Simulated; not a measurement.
# Al2N6Y8, r2SCAN: a self-consistent calculation at fixed positions

Program: an electronic-structure code (development build), plane waves with its own PAW datasets. The cell is a known structure type with other elements put in, at an estimated volume. It was generated, and needn't be a real material.

## Input

Lengths are in Å, energies in eV and positions fractional. Keys for the starting density, mixing and convergence are left out.

```yaml
crystal:
  lattice:
    - [1.748143, 3.02787, 0.0]
    - [-1.748143, 3.02787, 0.0]
    - [0.0, 0.0, 27.348413]
  atoms:
    - { symbol: Al, position: [0.3333, 0.3334, 0.25] }
    - { symbol: Al, position: [0.6666, 0.6667, 0.75] }
    - { symbol: "N", position: [0.0, 0.0, 0.0] }
    - { symbol: "N", position: [0.0, 0.0, 0.5] }
    - { symbol: "Y", position: [0.0, 0.0, 0.1547] }
    - { symbol: "Y", position: [0.0, 0.0, 0.6547] }
    - { symbol: "Y", position: [0.0, 0.0, 0.3453] }
    - { symbol: "Y", position: [0.0, 0.0, 0.8453] }
    - { symbol: "Y", position: [0.3333, 0.3334, 0.0542] }
    - { symbol: "Y", position: [0.6666, 0.6667, 0.5542] }
    - { symbol: "Y", position: [0.3333, 0.3334, 0.4458] }
    - { symbol: "Y", position: [0.6667, 0.6667, 0.9458] }
    - { symbol: "N", position: [0.6667, 0.6666, 0.10496] }
    - { symbol: "N", position: [0.3334, 0.3333, 0.60496] }
    - { symbol: "N", position: [0.6667, 0.6666, 0.39504] }
    - { symbol: "N", position: [0.3333, 0.3333, 0.89504] }
kpoints:
  mp_grid: { grid: [6, 6, 1], shift: [0.0, 0.0, 0.0] }
magnetization:
  spin_polarized: false
scf:
  occupations: { method: fermi_dirac, width: 0.0744 }
  lower_state_search: "off"
hamiltonian:
  pseudopotentials: { kind: paw }
  xc: r2scan
basis:
  ecutwfc: 500
```

## Result

- Free energy: -34291.3485 eV per cell, -2143.2093 eV per atom (its zero depends on the PAW datasets)
- Energy extrapolated to zero smearing: -34291.3038 eV per cell
- Valence electrons: 124
- k-points at the start of the run: 20
- Spin: not polarised

Electrons near each atom are the smooth valence density's integral over a sphere (radii in Å: Al 1.40, N 1.02, Y 1.40). The spheres may overlap, only waves up to 11 Å⁻¹ are summed, and the values aren't ionic charges.

| Atom | Electrons |
|---|---|
| Al 1 | 1.81 |
| Al 2 | 1.81 |
| N 3 | 4.80 |
| N 4 | 4.80 |
| Y 5 | 8.92 |
| Y 6 | 8.92 |
| Y 7 | 8.92 |
| Y 8 | 8.92 |
| Y 9 | 8.97 |
| Y 10 | 8.97 |
| Y 11 | 8.97 |
| Y 12 | 8.97 |
| N 13 | 4.87 |
| N 14 | 4.87 |
| N 15 | 4.87 |
| N 16 | 4.87 |

Long-wave Fourier components of the smooth valence density, as its integral over the cell times exp(-iG·r), in electrons:

| h k l | d, Å | Re | Im |
|---|---|---|---|
| 0 0 2 | 13.674 | 26.5 | 0.00 |
| 0 0 4 | 6.837 | -21.9 | 0.00 |
| 0 0 6 | 4.558 | 7.32 | 0.00 |
| 0 0 8 | 3.419 | -2.74 | 0.00 |
| 0 1 0 | 3.028 | 9.90 | 0.00 |
| 1 0 0 | 3.028 | 9.91 | 0.00 |
| 1 1 0 | 3.028 | 9.91 | 0.00 |
| 0 1 1 | 3.010 | 0.42 | 0.00 |
| 0 1 -1 | 3.010 | -0.42 | 0.00 |
| 1 0 1 | 3.010 | 0.42 | 0.00 |
| 1 0 -1 | 3.010 | -0.41 | 0.00 |
| 1 1 1 | 3.010 | -0.42 | 0.00 |
| 1 1 -1 | 3.010 | 0.41 | 0.00 |
| 0 1 2 | 2.956 | -9.79 | 0.00 |

This state isn't known to be the ground state.
